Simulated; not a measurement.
# Cs2TeBr6, LDA: a self-consistent calculation at fixed positions

Program: an electronic-structure code (development build), plane waves with its own PAW datasets. The cell is strained, with displaced atoms. It was generated, and needn't be a real material.

## Input

Lengths are in Å, energies in eV and positions fractional. Keys for the starting density, mixing and convergence are left out.

```yaml
crystal:
  lattice:
    - [-0.006763, 5.479085, 5.479452]
    - [5.424664, 0.018908, 5.453781]
    - [5.403092, 5.431841, 0.04048]
  atoms:
    - { symbol: Cs, position: [0.243261, 0.26131, 0.248658] }
    - { symbol: Cs, position: [0.748486, 0.748293, 0.751185] }
    - { symbol: Te, position: [0.99363, 0.002926, 0.002977] }
    - { symbol: Br, position: [0.756772, 0.247991, 0.235405] }
    - { symbol: Br, position: [0.240094, 0.763392, 0.237892] }
    - { symbol: Br, position: [0.245351, 0.760089, 0.761815] }
    - { symbol: Br, position: [0.771946, 0.23375, 0.760296] }
    - { symbol: Br, position: [0.250322, 0.238337, 0.754471] }
    - { symbol: Br, position: [0.76175, 0.755034, 0.241527] }
kpoints:
  mp_grid: { grid: [3, 3, 3], shift: [0.0, 0.0, 0.0] }
magnetization:
  spin_polarized: false
scf:
  occupations: { method: fermi_dirac }
  lower_state_search: "off"
hamiltonian:
  pseudopotentials: { kind: paw }
  xc: lda
basis:
  ecutwfc: 420
```

## Result

- Free energy: -34009.5823 eV per cell, -3778.8425 eV per atom (its zero depends on the PAW datasets)
- Energy extrapolated to zero smearing: -34009.5823 eV per cell
- Valence electrons: 76
- k-points at the start of the run: 14
- Spin: not polarised

Electrons near each atom are the smooth valence density's integral over a sphere (radii in Å: Cs 1.40, Te 1.40, Br 1.40). The spheres may overlap, only waves up to 11 Å⁻¹ are summed, and the values aren't ionic charges.

| Atom | Electrons |
|---|---|
| Cs 1 | 6.66 |
| Cs 2 | 6.66 |
| Te 3 | 14.04 |
| Br 4 | 6.08 |
| Br 5 | 6.07 |
| Br 6 | 6.07 |
| Br 7 | 6.10 |
| Br 8 | 6.05 |
| Br 9 | 6.06 |

Long-wave Fourier components of the smooth valence density, as the integral over the cell of the density times exp(-iG·r), in electrons:

| h k l | d, Å | Re | Im |
|---|---|---|---|
| 1 0 0 | 6.308 | 15.8 | 0.40 |
| 1 1 1 | 6.298 | 16.3 | -0.05 |
| 0 1 0 | 6.269 | 15.2 | -0.20 |
| 0 0 1 | 6.236 | 15.9 | -0.22 |
| 1 1 0 | 5.446 | 11.5 | -0.14 |
| 1 0 1 | 5.446 | 11.6 | 0.04 |
| 0 1 1 | 5.417 | 11.5 | 0.58 |
| 2 1 1 | 3.874 | 11.8 | 1.28 |
| 1 -1 0 | 3.851 | 11.7 | 0.89 |
| 1 2 1 | 3.846 | 11.7 | -0.32 |
| 1 0 -1 | 3.835 | 11.6 | 1.06 |
| 1 1 2 | 3.830 | 11.8 | 0.12 |
| 0 1 -1 | 3.828 | 11.7 | -0.64 |
| 2 0 1 | 3.297 | 7.96 | 0.71 |

This state isn't known to be the ground state.
